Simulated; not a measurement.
# Fe2Br2, r2SCAN: a self-consistent calculation at fixed positions

Program: an electronic-structure code (development build), plane waves with its own PAW datasets. The cell is a known structure type with other elements put in, at an estimated volume. It was generated, and needn't be a real material.

## Input

Lengths are in Å, energies in eV and positions fractional. Keys for the starting density, mixing and convergence are left out.

```yaml
crystal:
  lattice:
    - [0.0, 5.93997905, 0.0]
    - [5.93997905, 0.0, 0.0]
    - [2.96998952, 2.96998952, -5.01351095]
  atoms:
    - { symbol: Fe, position: [0.117, 0.117, 0.766] }
    - { symbol: Fe, position: [0.883, 0.883, 0.234] }
    - { symbol: Br, position: [0.347, 0.347, 0.306] }
    - { symbol: Br, position: [0.653, 0.653, 0.694] }
kpoints:
  mp_grid: { grid: [4, 4, 4], shift: [0.0, 0.0, 0.0] }
magnetization:
  spin_polarized: false
scf:
  occupations: { method: fermi_dirac }
  lower_state_search: "off"
hamiltonian:
  pseudopotentials: { kind: paw }
  xc: r2scan
basis:
  ecutwfc: 500
```

## Result

- Free energy: -14548.4856 eV per cell, -3637.1214 eV per atom (its zero depends on the PAW datasets)
- Energy extrapolated to zero smearing: -14548.1699 eV per cell
- Valence electrons: 46
- k-points at the start of the run: 13
- Spin: not polarised

Electrons near each atom are the smooth valence density's integral over a sphere (radii in Å: Fe 1.40, Br 1.40). The spheres may overlap, only waves up to 11 Å⁻¹ are summed, and the values aren't ionic charges.

| Atom | Electrons |
|---|---|
| Fe 1 | 15.15 |
| Fe 2 | 15.15 |
| Br 3 | 6.07 |
| Br 4 | 6.07 |

Long-wave Fourier components of the smooth valence density, as its integral over the cell times exp(-iG·r), in electrons:

| h k l | d, Å | Re | Im |
|---|---|---|---|
| 0 1 0 | 5.111 | 14.7 | 0.00 |
| 0 1 1 | 5.111 | 14.7 | 0.00 |
| 1 0 0 | 5.111 | 14.7 | 0.00 |
| 1 0 1 | 5.111 | 14.7 | 0.00 |
| 0 0 1 | 5.013 | -0.73 | 0.00 |
| 1 1 1 | 4.200 | 35.2 | 0.00 |
| 1 -1 0 | 4.200 | 35.2 | 0.00 |
| 1 1 0 | 3.220 | 0.19 | 0.00 |
| 1 1 2 | 3.220 | 0.19 | 0.00 |
| 1 -1 1 | 3.220 | 0.19 | 0.00 |
| 1 -1 -1 | 3.220 | 0.19 | 0.00 |
| 0 2 1 | 2.970 | 28.3 | 0.00 |
| 2 0 1 | 2.970 | 28.3 | 0.00 |
| 0 1 2 | 2.913 | -7.78 | 0.00 |

This state isn't known to be the ground state.
